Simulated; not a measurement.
# O4Rh2, PBE with spin-orbit coupling: a self-consistent calculation at fixed positions

Program: an electronic-structure code (development build), plane waves with its own PAW datasets. The cell is a known structure type with other elements put in, at an estimated volume. It was generated, and needn't be a real material.

## Input

Lengths are in Å, energies in eV and positions fractional. Keys for the starting density, mixing and convergence are left out.

```yaml
crystal:
  lattice:
    - [3.016579, 0.0, 0.0]
    - [-1.50829, 2.612436, 0.0]
    - [0.0, 0.0, 8.09611]
  atoms:
    - { symbol: O, position: [0.3333, 0.6667, 0.375] }
    - { symbol: O, position: [0.6666, 0.3333, 0.875] }
    - { symbol: O, position: [0.0, 0.0, 0.625] }
    - { symbol: O, position: [0.0, 0.0, 0.125] }
    - { symbol: Rh, position: [0.3333, 0.6667, 0.0] }
    - { symbol: Rh, position: [0.6666, 0.3333, 0.5] }
kpoints:
  mp_grid: { grid: [7, 7, 3], shift: [0.0, 0.0, 0.5] }
magnetization:
  noncollinear: true
  spin_orbit: true
scf:
  occupations: { method: fermi_dirac }
hamiltonian:
  pseudopotentials: { kind: paw_fr }
  xc: pbe
basis:
  ecutwfc: 420
```

## Result

- Free energy: -15072.7432 eV per cell, -2512.1239 eV per atom (its zero depends on the PAW datasets)
- Energy extrapolated to zero smearing: -15072.6511 eV per cell
- Valence electrons: 58
- k-points at the start of the run: 44
- Spin: spinor wavefunctions, with every site's spin moment under 0.01 μB

Electrons near each atom are the smooth valence density's integral over a sphere (radii in Å: O 0.95, Rh 1.40). The spheres may overlap, only waves up to 11 Å⁻¹ are summed, and the values aren't ionic charges.

| Atom | Electrons |
|---|---|
| O 1 | 5.62 |
| O 2 | 5.62 |
| O 3 | 5.62 |
| O 4 | 5.62 |
| Rh 5 | 16.77 |
| Rh 6 | 16.77 |

Long-wave Fourier components of the smooth valence density, as the integral over the cell of the density times exp(-iG·r), in electrons:

| h k l | d, Å | Re | Im |
|---|---|---|---|
| 0 0 2 | 4.048 | 25.4 | 0.00 |
| 0 1 0 | 2.612 | -5.31 | 0.00 |
| 1 0 0 | 2.612 | -5.32 | 0.00 |
| 1 -1 0 | 2.612 | -5.32 | 0.00 |
| 0 1 1 | 2.486 | 4.66 | 10.7 |
| 0 1 -1 | 2.486 | -4.66 | 10.7 |
| 1 0 1 | 2.486 | -4.66 | -10.7 |
| 1 0 -1 | 2.486 | 4.66 | -10.6 |
| 1 -1 1 | 2.486 | 4.66 | 10.7 |
| 1 -1 -1 | 2.486 | -4.66 | 10.6 |
| 0 1 2 | 2.195 | -7.63 | -10.0 |
| 0 1 -2 | 2.195 | -7.63 | 10.0 |
| 1 0 2 | 2.195 | -7.63 | -10.0 |
| 1 0 -2 | 2.195 | -7.63 | 10.0 |

This state isn't known to be the ground state.
